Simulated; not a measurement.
# Cu2Na2Se2, a composed functional: a self-consistent calculation at fixed positions

Program: an electronic-structure code (development build), plane waves with its own PAW datasets. The cell is a slab in vacuum. It was generated, and needn't be a real material.

## Input

Lengths are in Å, energies in eV and positions fractional. Keys for the starting density, mixing and convergence are left out.

```yaml
crystal:
  lattice:
    - [6.715448, 0.0, 0.0]
    - [-0.004517, 4.139326, 0.0]
    - [0.0, 0.0, 16.006936]
  atoms:
    - { symbol: Cu, position: [0.488713, 0.749489, 0.191669], spin: 1.0 }
    - { symbol: Cu, position: [0.514617, 0.291511, 0.069521], spin: 1.0 }
    - { symbol: Na, position: [0.157375, 0.234066, 0.190715] }
    - { symbol: Na, position: [0.841808, 0.770595, 0.064971] }
    - { symbol: Se, position: [0.718557, 0.254547, 0.193455] }
    - { symbol: Se, position: [0.271295, 0.743683, 0.062592] }
kpoints:
  mp_grid: { grid: [3, 4, 1], shift: [0.0, 0.0, 0.0] }
magnetization:
  spin_polarized: true
scf:
  occupations: { method: fermi_dirac, width: 0.0818 }
hamiltonian:
  pseudopotentials: { kind: paw }
  xc: { exchange: r2scan, correlation: pbe }
basis:
  ecutwfc: 500
```

## Result

- Free energy: -27195.6669 eV per cell, -4532.6112 eV per atom (its zero depends on the PAW datasets)
- Energy extrapolated to zero smearing: -27195.6651 eV per cell
- Valence electrons: 88
- k-points at the start of the run: 7
- Spin: collinear, with every site's spin moment under 0.01 μB

Electrons near each atom are the smooth valence density's integral over a sphere (radii in Å: Cu 1.40, Na 1.40, Se 1.40). The spheres may overlap, only waves up to 11 Å⁻¹ are summed, and the values aren't ionic charges.

| Atom | Electrons |
|---|---|
| Cu 1 | 18.34 |
| Cu 2 | 18.36 |
| Na 3 | 8.23 |
| Na 4 | 8.23 |
| Se 5 | 15.10 |
| Se 6 | 15.07 |

Long-wave Fourier components of the smooth valence density, as its integral over the cell times exp(-iG·r), in electrons:

| h k l | d, Å | Re | Im |
|---|---|---|---|
| 0 0 1 | 16.007 | 55.2 | -58.1 |
| 0 0 2 | 8.004 | -3.04 | -58.6 |
| 1 0 0 | 6.715 | -31.6 | 0.22 |
| 1 0 1 | 6.193 | -15.5 | 17.7 |
| 1 0 -1 | 6.193 | -23.4 | -25.3 |
| 0 0 3 | 5.336 | -22.5 | -19.2 |
| 1 0 2 | 5.144 | 2.14 | 12.4 |
| 1 0 -2 | 5.144 | 2.43 | -30.8 |
| 1 0 3 | 4.178 | 2.04 | -0.33 |
| 1 0 -3 | 4.178 | 17.2 | -13.6 |
| 0 1 0 | 4.139 | -3.48 | 0.54 |
| 0 1 1 | 4.008 | -5.76 | 4.31 |
| 0 1 -1 | 4.008 | -0.80 | 1.70 |
| 0 0 4 | 4.002 | 0.61 | 0.03 |

This state isn't known to be the ground state.
